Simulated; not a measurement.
# PdRb2Cl6, PBE: a self-consistent calculation at fixed positions

Program: an electronic-structure code (development build), plane waves with its own PAW datasets. The cell is strained, with displaced atoms. It was generated, and needn't be a real material.

## Input

Lengths are in Å, energies in eV and positions fractional. Keys for the starting density, mixing and convergence are left out.

```yaml
crystal:
  lattice:
    - [0.122517, 5.245556, 4.945069]
    - [5.377291, -0.007065, 5.074652]
    - [5.23884, 5.236688, 0.131386]
  atoms:
    - { symbol: Pd, position: [0.99858, 0.009225, 0.994921] }
    - { symbol: Rb, position: [0.261231, 0.250105, 0.249458] }
    - { symbol: Rb, position: [0.749223, 0.748513, 0.757369] }
    - { symbol: Cl, position: [0.775452, 0.228268, 0.238485] }
    - { symbol: Cl, position: [0.249852, 0.754704, 0.239522] }
    - { symbol: Cl, position: [0.232457, 0.770725, 0.761592] }
    - { symbol: Cl, position: [0.752787, 0.247108, 0.759684] }
    - { symbol: Cl, position: [0.240388, 0.244281, 0.753656] }
    - { symbol: Cl, position: [0.756976, 0.756586, 0.247722] }
kpoints:
  mp_grid: { grid: [3, 3, 3], shift: [0.5, 0.5, 0.0] }
magnetization:
  spin_polarized: false
scf:
  occupations: { method: fermi_dirac }
  lower_state_search: "off"
hamiltonian:
  pseudopotentials: { kind: paw }
  xc: pbe
basis:
  ecutwfc: 420
```

## Result

- Free energy: -19994.7051 eV per cell, -2221.6339 eV per atom (its zero depends on the PAW datasets)
- Energy extrapolated to zero smearing: -19994.6939 eV per cell
- Valence electrons: 78
- k-points at the start of the run: 14
- Spin: not polarised

Electrons near each atom are the smooth valence density's integral over a sphere (radii in Å: Pd 1.40, Rb 1.40, Cl 1.28). The spheres may overlap, only waves up to 11 Å⁻¹ are summed, and the values aren't ionic charges.

| Atom | Electrons |
|---|---|
| Pd 1 | 17.06 |
| Rb 2 | 7.43 |
| Rb 3 | 7.43 |
| Cl 4 | 6.13 |
| Cl 5 | 6.08 |
| Cl 6 | 6.12 |
| Cl 7 | 6.10 |
| Cl 8 | 6.15 |
| Cl 9 | 6.12 |

Long-wave Fourier components of the smooth valence density, as the integral over the cell of the density times exp(-iG·r), in electrons:

| h k l | d, Å | Re | Im |
|---|---|---|---|
| 0 1 0 | 6.041 | 18.1 | -0.88 |
| 1 1 1 | 6.031 | 18.4 | -0.30 |
| 1 0 0 | 5.836 | 17.5 | 0.11 |
| 0 0 1 | 5.823 | 17.8 | 0.47 |
| 1 0 1 | 5.245 | 13.1 | 1.18 |
| 0 1 1 | 5.242 | 13.3 | -0.32 |
| 1 1 0 | 4.939 | 12.9 | -0.82 |
| 1 -1 0 | 3.713 | 14.8 | 0.86 |
| 1 1 2 | 3.702 | 14.6 | -0.30 |
| 1 2 1 | 3.690 | 14.7 | -1.44 |
| 2 1 1 | 3.597 | 14.3 | -1.26 |
| 0 1 -1 | 3.595 | 14.2 | -0.82 |
| 1 0 -1 | 3.506 | 14.2 | -0.40 |
| 0 2 1 | 3.193 | 9.59 | -1.03 |

This state isn't known to be the ground state.
